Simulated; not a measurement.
# Sb2Pb2La, r2SCAN: a self-consistent calculation at fixed positions

Program: an electronic-structure code (development build), plane waves with its own PAW datasets. The cell is a known structure type with other elements put in, at an estimated volume. It was generated, and needn't be a real material.

## Input

Lengths are in Å, energies in eV and positions fractional. Keys for the starting density, mixing and convergence are left out.

```yaml
crystal:
  lattice:
    - [2.50761, 4.343307, 0.0]
    - [-2.50761, 4.343307, 0.0]
    - [0.0, 0.0, 8.185185]
  atoms:
    - { symbol: Sb, position: [0.3333, 0.3334, 0.27192] }
    - { symbol: Sb, position: [0.6667, 0.6666, 0.72808] }
    - { symbol: Pb, position: [0.3333, 0.3334, 0.6387] }
    - { symbol: Pb, position: [0.6667, 0.6666, 0.3613] }
    - { symbol: La, position: [0.0, 0.0, 0.0] }
kpoints:
  mp_grid: { grid: [4, 4, 3], shift: [0.0, 0.0, 0.5] }
magnetization:
  spin_polarized: false
scf:
  occupations: { method: fermi_dirac, width: 0.0484 }
  lower_state_search: "off"
hamiltonian:
  pseudopotentials: { kind: paw }
  xc: r2scan
basis:
  ecutwfc: 500
```

## Result

- Free energy: -43105.5859 eV per cell, -8621.1172 eV per atom (its zero depends on the PAW datasets)
- Energy extrapolated to zero smearing: -43105.5685 eV per cell
- Valence electrons: 69
- k-points at the start of the run: 17
- Spin: not polarised

Electrons near each atom are the smooth valence density's integral over a sphere (radii in Å: Sb 1.40, Pb 1.40, La 1.40). The spheres may overlap, only waves up to 11 Å⁻¹ are summed, and the values aren't ionic charges.

| Atom | Electrons |
|---|---|
| Sb 1 | 13.16 |
| Sb 2 | 13.16 |
| Pb 3 | 12.06 |
| Pb 4 | 12.06 |
| La 5 | 8.06 |

Long-wave Fourier components of the smooth valence density, as its integral over the cell times exp(-iG·r), in electrons:

| h k l | d, Å | Re | Im |
|---|---|---|---|
| 0 0 1 | 8.185 | -10.8 | 0.00 |
| 0 1 0 | 4.343 | -15.2 | 0.00 |
| 1 1 0 | 4.343 | -15.1 | 0.00 |
| 1 0 0 | 4.343 | -15.1 | 0.00 |
| 0 0 2 | 4.093 | -18.7 | 0.00 |
| 0 1 1 | 3.837 | 6.94 | 0.00 |
| 0 1 -1 | 3.837 | 18.9 | 0.00 |
| 1 1 1 | 3.837 | 18.9 | 0.00 |
| 1 1 -1 | 3.837 | 6.93 | 0.00 |
| 1 0 1 | 3.837 | 6.93 | 0.00 |
| 1 0 -1 | 3.837 | 18.9 | 0.00 |
| 0 1 2 | 2.979 | 5.06 | 0.00 |
| 0 1 -2 | 2.979 | 22.2 | 0.00 |
| 1 0 2 | 2.979 | 5.05 | 0.00 |

This state isn't known to be the ground state.
